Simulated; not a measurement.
# Ba4Re8, r2SCAN: a self-consistent calculation at fixed positions

Program: an electronic-structure code (development build), plane waves with its own PAW datasets. The cell is a known structure type with other elements put in, then strained and with its atoms displaced. It was generated, and needn't be a real material.

## Input

Lengths are in Å, energies in eV and positions fractional. Keys for the starting density, mixing and convergence are left out.

```yaml
crystal:
  lattice:
    - [3.234233, 5.639538, -0.001418]
    - [-3.286234, 5.669562, 0.008952]
    - [-0.016483, 0.006914, 10.401565]
  atoms:
    - { symbol: Ba, position: [0.367011, 0.296638, 0.061441] }
    - { symbol: Ba, position: [0.617998, 0.685232, 0.587325] }
    - { symbol: Ba, position: [0.30674, 0.339007, 0.446417] }
    - { symbol: Ba, position: [0.676726, 0.6747, 0.944435] }
    - { symbol: Re, position: [0.986041, 0.999596, 0.001242] }
    - { symbol: Re, position: [0.032076, 0.974699, 0.503172] }
    - { symbol: Re, position: [0.806537, 0.875384, 0.243077] }
    - { symbol: Re, position: [0.193882, 0.656155, 0.758889] }
    - { symbol: Re, position: [0.354063, 0.8235, 0.259223] }
    - { symbol: Re, position: [0.143633, 0.174398, 0.773568] }
    - { symbol: Re, position: [0.835454, 0.333055, 0.263875] }
    - { symbol: Re, position: [0.657455, 0.16608, 0.759848] }
kpoints:
  mp_grid: { grid: [3, 3, 2], shift: [0.5, 0.5, 0.5] }
magnetization:
  spin_polarized: false
scf:
  occupations: { method: fermi_dirac }
  lower_state_search: "off"
hamiltonian:
  pseudopotentials: { kind: paw }
  xc: r2scan
basis:
  ecutwfc: 500
```

## Result

- Free energy: -110878.6383 eV per cell, -9239.8865 eV per atom (its zero depends on the PAW datasets)
- Energy extrapolated to zero smearing: -110878.3133 eV per cell
- Valence electrons: 160
- k-points at the start of the run: 9
- Spin: not polarised

Electrons near each atom are the smooth valence density's integral over a sphere (radii in Å: Ba 1.40, Re 1.40). The spheres may overlap, only waves up to 11 Å⁻¹ are summed, and the values aren't ionic charges.

| Atom | Electrons |
|---|---|
| Ba 1 | 7.36 |
| Ba 2 | 7.36 |
| Ba 3 | 7.33 |
| Ba 4 | 7.35 |
| Re 5 | 13.03 |
| Re 6 | 13.01 |
| Re 7 | 13.04 |
| Re 8 | 13.04 |
| Re 9 | 13.01 |
| Re 10 | 13.04 |
| Re 11 | 13.00 |
| Re 12 | 13.04 |

Long-wave Fourier components of the smooth valence density, as its integral over the cell times exp(-iG·r), in electrons:

| h k l | d, Å | Re | Im |
|---|---|---|---|
| 0 0 1 | 10.402 | 2.96 | 1.47 |
| 0 1 0 | 5.671 | 26.4 | -0.32 |
| 1 1 0 | 5.654 | 24.8 | -0.93 |
| 1 0 0 | 5.626 | 17.5 | -0.74 |
| 0 0 2 | 5.201 | -29.4 | 6.04 |
| 0 1 1 | 4.986 | 12.9 | -6.57 |
| 0 1 -1 | 4.972 | -7.95 | 0.34 |
| 1 1 1 | 4.971 | -13.3 | 5.44 |
| 1 1 -1 | 4.965 | 8.73 | 2.22 |
| 1 0 -1 | 4.953 | -13.8 | 4.19 |
| 1 0 1 | 4.944 | 15.1 | 6.13 |
| 0 1 2 | 3.840 | 8.55 | 1.39 |
| 1 1 2 | 3.830 | 4.70 | 2.29 |
| 0 1 -2 | 3.826 | -0.46 | 2.42 |

This state isn't known to be the ground state.
